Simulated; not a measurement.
# Ca2Ni2N2, BLYP: a self-consistent calculation at fixed positions

Program: an electronic-structure code (development build), plane waves with its own PAW datasets. The cell is strained, with displaced atoms. It was generated, and needn't be a real material.

## Input

Lengths are in Å, energies in eV and positions fractional. Keys for the starting density, mixing and convergence are left out.

```yaml
crystal:
  lattice:
    - [3.510187, -0.005612, 0.028357]
    - [-0.005612, 3.534507, -0.035392]
    - [0.055509, -0.06928, 6.942192]
  atoms:
    - { symbol: Ca, position: [0.000463, 0.002044, 0.251524] }
    - { symbol: Ca, position: [0.995074, 0.969488, 0.752488] }
    - { symbol: Ni, position: [0.513573, 0.506007, 0.015693] }
    - { symbol: Ni, position: [0.511668, 0.498124, 0.515228] }
    - { symbol: "N", position: [0.997947, 0.477889, 0.998136] }
    - { symbol: "N", position: [0.481225, 0.994903, 0.50635] }
kpoints:
  mp_grid: { grid: [5, 5, 3], shift: [0.5, 0.5, 0.5] }
magnetization:
  spin_polarized: false
scf:
  occupations: { method: fermi_dirac }
  lower_state_search: "off"
hamiltonian:
  pseudopotentials: { kind: paw }
  xc: blyp
basis:
  ecutwfc: 420
```

## Result

- Free energy: -16117.1452 eV per cell, -2686.1909 eV per atom (its zero depends on the PAW datasets)
- Energy extrapolated to zero smearing: -16117.0933 eV per cell
- Valence electrons: 66
- k-points at the start of the run: 38
- Spin: not polarised

Electrons near each atom are the smooth valence density's integral over a sphere (radii in Å: Ca 1.40, Ni 1.38, N 1.02). The spheres may overlap, only waves up to 11 Å⁻¹ are summed, and the values aren't ionic charges.

| Atom | Electrons |
|---|---|
| Ca 1 | 8.61 |
| Ca 2 | 8.66 |
| Ni 3 | 18.55 |
| Ni 4 | 18.47 |
| N 5 | 5.06 |
| N 6 | 5.04 |

Long-wave Fourier components of the smooth valence density, as its integral over the cell times exp(-iG·r), in electrons:

| h k l | d, Å | Re | Im |
|---|---|---|---|
| 0 0 1 | 6.941 | 0.05 | 0.19 |
| 0 1 0 | 3.534 | -16.4 | 1.13 |
| 1 0 0 | 3.510 | -16.2 | 2.11 |
| 0 0 2 | 3.470 | 23.4 | -5.53 |
| 0 1 -1 | 3.175 | -5.98 | 0.07 |
| 1 0 1 | 3.152 | 7.02 | 0.60 |
| 0 1 1 | 3.124 | -8.15 | 0.13 |
| 1 0 -1 | 3.112 | 7.28 | 0.67 |
| 0 1 -2 | 2.501 | -33.6 | -5.53 |
| 1 -1 0 | 2.494 | 28.3 | -2.24 |
| 1 0 2 | 2.488 | -33.0 | 6.74 |
| 1 1 0 | 2.487 | 28.2 | -2.18 |
| 0 1 2 | 2.452 | -32.9 | 3.82 |
| 1 0 -2 | 2.448 | -33.3 | -3.74 |

This state isn't known to be the ground state.
